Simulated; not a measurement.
# Mo12Te16, r2SCAN: a self-consistent calculation at fixed positions

Program: an electronic-structure code (development build), plane waves with its own PAW datasets. The cell is a crystal's, with a point defect. It was generated, and needn't be a real material.

## Input

Lengths are in Å, energies in eV and positions fractional. Keys for the starting density, mixing and convergence are left out.

```yaml
crystal:
  lattice:
    - [9.885058, 5.74933, 7.64381]
    - [-4.816612, 2.815812, 3.701658]
    - [0.01199, -5.640034, 3.723684]
  atoms:
    - { symbol: Mo, position: [0.47365, 0.253203, 0.091162] }
    - { symbol: Mo, position: [0.978741, 0.253407, 0.083498] }
    - { symbol: Mo, position: [0.046521, 0.956849, 0.254534] }
    - { symbol: Mo, position: [0.5413, 0.949784, 0.26384] }
    - { symbol: Mo, position: [0.129386, 0.076717, 0.95198] }
    - { symbol: Mo, position: [0.629133, 0.080773, 0.951035] }
    - { symbol: Te, position: [0.02238, 0.745722, 0.921239] }
    - { symbol: Mo, position: [0.518919, 0.742536, 0.930823] }
    - { symbol: Mo, position: [0.457827, 0.04522, 0.738893] }
    - { symbol: Mo, position: [0.956491, 0.045691, 0.743612] }
    - { symbol: Mo, position: [0.372242, 0.913488, 0.046078] }
    - { symbol: Mo, position: [0.867889, 0.910545, 0.03965] }
    - { symbol: Te, position: [0.146844, 0.291841, 0.287983] }
    - { symbol: Te, position: [0.641833, 0.294969, 0.291243] }
    - { symbol: Te, position: [0.353515, 0.710852, 0.720207] }
    - { symbol: Te, position: [0.855909, 0.705688, 0.704391] }
    - { symbol: Te, position: [0.439995, 0.612587, 0.251412] }
    - { symbol: Te, position: [0.939343, 0.622945, 0.233534] }
    - { symbol: Mo, position: [0.12456, 0.876432, 0.619313] }
    - { symbol: Te, position: [0.620431, 0.879804, 0.623754] }
    - { symbol: Te, position: [0.30792, 0.257008, 0.885097] }
    - { symbol: Te, position: [0.812304, 0.244374, 0.881171] }
    - { symbol: Te, position: [0.066294, 0.379596, 0.753918] }
    - { symbol: Te, position: [0.562012, 0.384084, 0.749419] }
    - { symbol: Te, position: [0.376647, 0.121601, 0.383816] }
    - { symbol: Te, position: [0.874707, 0.123545, 0.379501] }
    - { symbol: Te, position: [0.190413, 0.753064, 0.12158] }
    - { symbol: Te, position: [0.695118, 0.746401, 0.123936] }
kpoints:
  mp_grid: { grid: [2, 3, 3], shift: [0.5, 0.0, 0.0] }
magnetization:
  spin_polarized: false
scf:
  occupations: { method: fermi_dirac }
  lower_state_search: "off"
hamiltonian:
  pseudopotentials: { kind: paw }
  xc: r2scan
basis:
  ecutwfc: 500
```

## Result

- Free energy: -171520.9700 eV per cell, -6125.7489 eV per atom (its zero depends on the PAW datasets)
- Energy extrapolated to zero smearing: -171520.7073 eV per cell
- Valence electrons: 424
- k-points at the start of the run: 9
- Spin: not polarised

Electrons near each atom are the smooth valence density's integral over a sphere (radii in Å: Mo 1.40, Te 1.40). The spheres may overlap, only waves up to 11 Å⁻¹ are summed, and the values aren't ionic charges.

| Atom | Electrons |
|---|---|
| Mo 1 | 13.20 |
| Mo 2 | 13.25 |
| Mo 3 | 13.29 |
| Mo 4 | 13.17 |
| Mo 5 | 13.30 |
| Mo 6 | 13.13 |
| Te 7 | 14.87 |
| Mo 8 | 13.23 |
| Mo 9 | 13.17 |
| Mo 10 | 13.22 |
| Mo 11 | 13.28 |
| Mo 12 | 13.30 |
| Te 13 | 14.34 |
| Te 14 | 14.31 |
| Te 15 | 14.39 |
| Te 16 | 14.34 |
| Te 17 | 14.41 |
| Te 18 | 14.44 |
| Mo 19 | 12.55 |
| Te 20 | 14.39 |
| Te 21 | 14.33 |
| Te 22 | 14.39 |
| Te 23 | 14.35 |
| Te 24 | 14.33 |
| Te 25 | 14.40 |
| Te 26 | 14.32 |
| Te 27 | 14.42 |
| Te 28 | 14.33 |

Long-wave Fourier components of the smooth valence density, as its integral over the cell times exp(-iG·r), in electrons:

| h k l | d, Å | Re | Im |
|---|---|---|---|
| 1 0 0 | 13.734 | 0.08 | -0.58 |
| 2 0 0 | 6.867 | 74.0 | 1.84 |
| 0 0 1 | 6.745 | 78.4 | -1.68 |
| 0 1 0 | 6.684 | 70.7 | 1.67 |
| 1 0 -1 | 6.160 | 6.17 | -3.32 |
| 1 -1 0 | 6.097 | 1.49 | -0.19 |
| 1 0 1 | 5.953 | 4.32 | -0.93 |
| 1 1 0 | 5.926 | -1.32 | 1.98 |
| 2 0 -1 | 4.919 | 15.8 | 0.71 |
| 2 -1 0 | 4.878 | 16.9 | -0.52 |
| 0 1 -1 | 4.868 | 14.8 | 4.63 |
| 2 0 1 | 4.712 | 3.48 | 0.15 |
| 2 1 0 | 4.706 | 3.81 | 3.01 |
| 0 1 1 | 4.635 | 4.12 | 5.31 |

This state isn't known to be the ground state.
